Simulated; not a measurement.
# P4Cu2Y2, PBE with spin-orbit coupling: a self-consistent calculation at fixed positions

Program: an electronic-structure code (development build), plane waves with its own PAW datasets. The cell is strained, with displaced atoms. It was generated, and needn't be a real material.

## Input

Lengths are in Å, energies in eV and positions fractional. Keys for the starting density, mixing and convergence are left out.

```yaml
crystal:
  lattice:
    - [2.553802, 2.598428, 0.018674]
    - [2.621112, -2.665019, 0.016311]
    - [-0.06411, -0.004284, -9.630828]
  atoms:
    - { symbol: P, position: [0.341319, 0.2075, 0.000649] }
    - { symbol: P, position: [0.801238, 0.806669, 0.987661] }
    - { symbol: Cu, position: [0.239484, 0.24394, 0.496421], spin: 1, spin_axis: [-0.00666, -0.00044, -0.99998] }
    - { symbol: Cu, position: [0.811274, 0.70203, 0.502825], spin: 1, spin_axis: [-0.00666, -0.00044, -0.99998] }
    - { symbol: "Y", position: [0.250656, 0.736044, 0.778113] }
    - { symbol: "Y", position: [0.75788, 0.213564, 0.221747] }
    - { symbol: P, position: [0.174394, 0.756389, 0.359084] }
    - { symbol: P, position: [0.722925, 0.247756, 0.654414] }
kpoints:
  mp_grid: { grid: [5, 5, 2], shift: [0.0, 0.5, 0.5] }
magnetization:
  noncollinear: true
  spin_orbit: true
scf:
  occupations: { method: fermi_dirac }
hamiltonian:
  pseudopotentials: { kind: paw_fr }
  xc: pbe
basis:
  ecutwfc: 420
```

## Result

- Free energy: -23977.9132 eV per cell, -2997.2392 eV per atom (its zero depends on the PAW datasets)
- Energy extrapolated to zero smearing: -23977.8820 eV per cell
- Valence electrons: 80
- k-points at the start of the run: 50
- Spin: spinor wavefunctions, with every site's spin moment under 0.01 μB

Electrons near each atom are the smooth valence density's integral over a sphere (radii in Å: P 1.39, Cu 1.40, Y 1.40). The spheres may overlap, only waves up to 11 Å⁻¹ are summed, and the values aren't ionic charges.

| Atom | Electrons |
|---|---|
| P 1 | 4.73 |
| P 2 | 4.73 |
| Cu 3 | 19.11 |
| Cu 4 | 19.34 |
| Y 5 | 9.06 |
| Y 6 | 9.06 |
| P 7 | 5.32 |
| P 8 | 4.83 |

Long-wave Fourier components of the smooth valence density, as its integral over the cell times exp(-iG·r), in electrons:

| h k l | d, Å | Re | Im |
|---|---|---|---|
| 0 0 1 | 9.630 | -29.7 | 0.49 |
| 0 0 2 | 4.815 | 23.7 | 0.82 |
| 0 1 0 | 3.737 | -1.45 | -0.60 |
| 1 0 0 | 3.643 | 7.45 | -0.62 |
| 0 1 -1 | 3.495 | 14.4 | 2.52 |
| 0 1 1 | 3.474 | -3.34 | -1.52 |
| 1 0 -1 | 3.419 | -15.4 | 2.74 |
| 1 0 1 | 3.396 | -0.16 | -0.01 |
| 0 0 3 | 3.210 | -27.9 | -0.36 |
| 0 1 -2 | 2.965 | 2.66 | -0.30 |
| 0 1 2 | 2.940 | -9.39 | -0.81 |
| 1 0 -2 | 2.920 | -1.75 | -2.12 |
| 1 0 2 | 2.891 | 13.0 | -0.23 |
| 1 -1 0 | 2.631 | 15.2 | -8.53 |

This state isn't known to be the ground state.
